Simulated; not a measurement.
# Gd2Se4, PBEsol: a self-consistent calculation at fixed positions

Program: an electronic-structure code (development build), plane waves with its own PAW datasets. The cell is a slab in vacuum. It was generated, and needn't be a real material.

## Input

Lengths are in Å, energies in eV and positions fractional. Keys for the starting density, mixing and convergence are left out.

```yaml
crystal:
  lattice:
    - [5.185869, 0.0, 0.0]
    - [-0.008056, -3.945189, 0.0]
    - [0.0, 0.0, 21.7781999]
  atoms:
    - { symbol: Gd, position: [0.984179, 0.021099, 0.57612197], spin: 7.0 }
    - { symbol: Gd, position: [0.499519, 0.502864, 0.43038473], spin: 7.0 }
    - { symbol: Se, position: [0.190767, 0.015038, 0.39029856] }
    - { symbol: Se, position: [0.784764, 0.996288, 0.46442006] }
    - { symbol: Se, position: [0.682596, 0.538992, 0.60970144] }
    - { symbol: Se, position: [0.303417, 0.520608, 0.54023444] }
kpoints:
  mp_grid: { grid: [4, 5, 1], shift: [0.5, 0.0, 0.0] }
magnetization:
  spin_polarized: true
scf:
  occupations: { method: methfessel_paxton, width: 0.0479 }
hamiltonian:
  pseudopotentials: { kind: paw }
  xc: pbesol
efield:
  axis: 3
  dipole_correction: true
basis:
  ecutwfc: 420
```

## Result

- Free energy: -40157.4245 eV per cell, -6692.9041 eV per atom (its zero depends on the PAW datasets)
- Energy extrapolated to zero smearing: -40157.4245 eV per cell
- Valence electrons: 100
- k-points at the start of the run: 10
- Spin: collinear
- Total spin moment of the cell: about 13.4 μB

Electrons near each atom are the smooth valence density's integral over a sphere (radii in Å: Gd 1.40, Se 1.40). The spheres may overlap, only waves up to 11 Å⁻¹ are summed, and the values aren't ionic charges. The spin moments are the program's own, from other spheres that don't overlap.

| Atom | Electrons | Spin moment, μB |
|---|---|---|
| Gd 1 | 16.02 | 6.79 |
| Gd 2 | 16.07 | 6.77 |
| Se 3 | 15.07 | -0.13 |
| Se 4 | 15.32 | -0.09 |
| Se 5 | 15.19 | -0.04 |
| Se 6 | 15.28 | -0.04 |

Long-wave Fourier components of the smooth valence density, as its integral over the cell times exp(-iG·r), in electrons:

| h k l | d, Å | Re | Im |
|---|---|---|---|
| 0 0 1 | 21.778 | -87.2 | 1.08 |
| 0 0 2 | 10.889 | 54.2 | -1.63 |
| 0 0 3 | 7.259 | -14.6 | 1.36 |
| 0 0 4 | 5.444 | -17.2 | -0.33 |
| 1 0 0 | 5.186 | -2.30 | 1.56 |
| 1 0 1 | 5.045 | -8.51 | 2.36 |
| 1 0 -1 | 5.045 | 13.1 | -5.41 |
| 1 0 2 | 4.682 | 11.7 | -6.72 |
| 1 0 -2 | 4.682 | -16.3 | 9.61 |
| 0 0 5 | 4.356 | 32.8 | -1.11 |
| 1 0 3 | 4.220 | -4.01 | 11.0 |
| 1 0 -3 | 4.220 | 8.41 | -13.7 |
| 0 1 0 | 3.945 | 0.34 | 2.37 |
| 0 1 1 | 3.882 | -2.32 | -12.7 |

This state isn't known to be the ground state.
